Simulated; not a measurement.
# Lu2In6F3BiMn, PBEsol: a self-consistent calculation at fixed positions

Program: an electronic-structure code (development build), plane waves with its own PAW datasets. The cell is a stack of two films. It was generated, and needn't be a real material.

## Input

Lengths are in Å, energies in eV and positions fractional. Keys for the starting density, mixing and convergence are left out.

```yaml
crystal:
  lattice:
    - [4.271255, 0.039851, -0.037206]
    - [0.047668, 5.203491, -0.037192]
    - [-0.106848, -0.089292, 12.232025]
  atoms:
    - { symbol: Lu, position: [0.836666, 0.408095, 0.087559] }
    - { symbol: Lu, position: [0.798712, 0.39377, 0.424353] }
    - { symbol: In, position: [0.80783, 0.886881, 0.254257] }
    - { symbol: In, position: [0.788357, 0.890353, 0.591049] }
    - { symbol: In, position: [0.273642, 0.386986, 0.24856] }
    - { symbol: In, position: [0.291644, 0.388818, 0.598546] }
    - { symbol: In, position: [0.28401, 0.928487, 0.081819] }
    - { symbol: In, position: [0.298603, 0.891797, 0.421529] }
    - { symbol: F, position: [0.026882, 0.908627, 0.900292] }
    - { symbol: F, position: [0.509371, 0.652864, 0.782069] }
    - { symbol: F, position: [0.001387, 0.408259, 0.8969] }
    - { symbol: Bi, position: [0.51596, 0.147462, 0.783762] }
    - { symbol: Mn, position: [0.975866, 0.655994, 0.775451] }
kpoints:
  mp_grid: { grid: [4, 4, 2], shift: [0.0, 0.0, 0.5] }
magnetization:
  spin_polarized: false
scf:
  occupations: { method: gaussian, width: 0.0317 }
  lower_state_search: "off"
hamiltonian:
  pseudopotentials: { kind: paw }
  xc: pbesol
total_charge: -1
basis:
  ecutwfc: 420
```

## Result

- Free energy: -80874.2950 eV per cell, -6221.0996 eV per atom (its zero depends on the PAW datasets)
- Energy extrapolated to zero smearing: -80874.2911 eV per cell
- Valence electrons: 180
- k-points at the start of the run: 16
- Spin: not polarised

Electrons near each atom are the smooth valence density's integral over a sphere (radii in Å: Lu 1.40, In 1.40, F 0.96, Bi 1.40, Mn 1.40). The spheres may overlap, only waves up to 11 Å⁻¹ are summed, and the values aren't ionic charges.

| Atom | Electrons |
|---|---|
| Lu 1 | 22.88 |
| Lu 2 | 22.95 |
| In 3 | 11.59 |
| In 4 | 11.60 |
| In 5 | 11.71 |
| In 6 | 11.61 |
| In 7 | 11.49 |
| In 8 | 11.58 |
| F 9 | 6.66 |
| F 10 | 6.70 |
| F 11 | 6.68 |
| Bi 12 | 12.77 |
| Mn 13 | 14.60 |

Long-wave Fourier components of the smooth valence density, as its integral over the cell times exp(-iG·r), in electrons:

| h k l | d, Å | Re | Im |
|---|---|---|---|
| 0 0 1 | 12.230 | -4.13 | -3.45 |
| 0 0 2 | 6.115 | -5.53 | 2.30 |
| 0 1 0 | 5.202 | -21.0 | -7.25 |
| 0 1 -1 | 4.812 | 13.0 | -3.75 |
| 0 1 1 | 4.763 | -13.2 | 4.82 |
| 1 0 0 | 4.270 | 21.3 | 19.6 |
| 0 0 3 | 4.077 | -19.8 | -33.4 |
| 1 0 -1 | 4.053 | 6.41 | 1.36 |
| 1 0 1 | 4.010 | 18.5 | -8.14 |
| 0 1 -2 | 3.990 | 0.23 | -13.3 |
| 0 1 2 | 3.935 | -6.61 | -11.9 |
| 1 0 -2 | 3.530 | 11.5 | 2.41 |
| 1 0 2 | 3.473 | 8.32 | 11.0 |
| 1 1 0 | 3.331 | -10.9 | -11.1 |

This state isn't known to be the ground state.
